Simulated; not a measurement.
# Rb2Br6W, HSE06: a self-consistent calculation at fixed positions

Program: an electronic-structure code (development build), plane waves with its own PAW datasets. The cell is strained, with displaced atoms. It was generated, and needn't be a real material.

## Input

Lengths are in Å, energies in eV and positions fractional. Keys for the starting density, mixing and convergence are left out.

```yaml
crystal:
  lattice:
    - [-0.019804, 5.247917, 5.42644]
    - [5.195179, 0.014457, 5.392179]
    - [5.157289, 5.175767, 0.052347]
  atoms:
    - { symbol: Rb, position: [0.225973, 0.248365, 0.278911] }
    - { symbol: Rb, position: [0.768191, 0.729321, 0.733434] }
    - { symbol: Br, position: [0.758862, 0.282808, 0.205497] }
    - { symbol: Br, position: [0.271707, 0.736252, 0.234521] }
    - { symbol: Br, position: [0.211765, 0.802091, 0.737253] }
    - { symbol: Br, position: [0.726558, 0.240718, 0.783395] }
    - { symbol: Br, position: [0.242027, 0.205606, 0.775832] }
    - { symbol: Br, position: [0.784906, 0.736646, 0.233275] }
    - { symbol: W, position: [0.036029, 0.000927, 0.975509] }
kpoints:
  mp_grid: { grid: [2, 2, 2], shift: [0, 0, 0] }
magnetization:
  spin_polarized: false
scf:
  occupations: { method: gaussian, width: 0.1966 }
hamiltonian:
  pseudopotentials: { kind: paw }
  xc: hse06
basis:
  ecutwfc: 420
```

## Result

The hybrid ran on the mesh above. Its free energy and density were then corrected to a 3×3×3 mesh, by adding the change that a PBE run showed between the two meshes.

- Free energy: -33643.5373 eV per cell, -3738.1708 eV per atom (its zero depends on the PAW datasets)
- Valence electrons: 74
- k-points at the start of the run: 8
- Spin: not polarised

Electrons near each atom are the smooth valence density's integral over a sphere (radii in Å: Rb 1.40, Br 1.40, W 1.40). The spheres may overlap, only waves up to 11 Å⁻¹ are summed, and the values aren't ionic charges.

| Atom | Electrons |
|---|---|
| Rb 1 | 7.45 |
| Rb 2 | 7.44 |
| Br 3 | 6.12 |
| Br 4 | 6.12 |
| Br 5 | 6.30 |
| Br 6 | 6.11 |
| Br 7 | 6.38 |
| Br 8 | 6.11 |
| W 9 | 12.50 |

Long-wave Fourier components of the smooth valence density, as its integral over the cell times exp(-iG·r), in electrons:

| h k l | d, Å | Re | Im |
|---|---|---|---|
| 1 0 0 | 6.117 | 14.8 | -2.24 |
| 1 1 1 | 6.085 | 14.1 | -0.66 |
| 0 1 0 | 6.066 | 12.3 | -0.09 |
| 0 0 1 | 6.006 | 13.8 | 1.67 |
| 1 1 0 | 5.383 | 8.20 | -5.78 |
| 1 0 1 | 5.204 | 7.67 | 1.63 |
| 0 1 1 | 5.186 | 8.19 | 3.87 |
| 2 1 1 | 3.772 | 11.2 | -1.35 |
| 1 2 1 | 3.741 | 11.7 | 1.37 |
| 1 0 -1 | 3.728 | 10.6 | -1.17 |
| 0 1 -1 | 3.711 | 10.7 | -6.26 |
| 1 -1 0 | 3.694 | 11.2 | -6.73 |
| 1 1 2 | 3.653 | 11.3 | -0.08 |
| 2 1 0 | 3.239 | 2.63 | -4.14 |

This state isn't known to be the ground state.
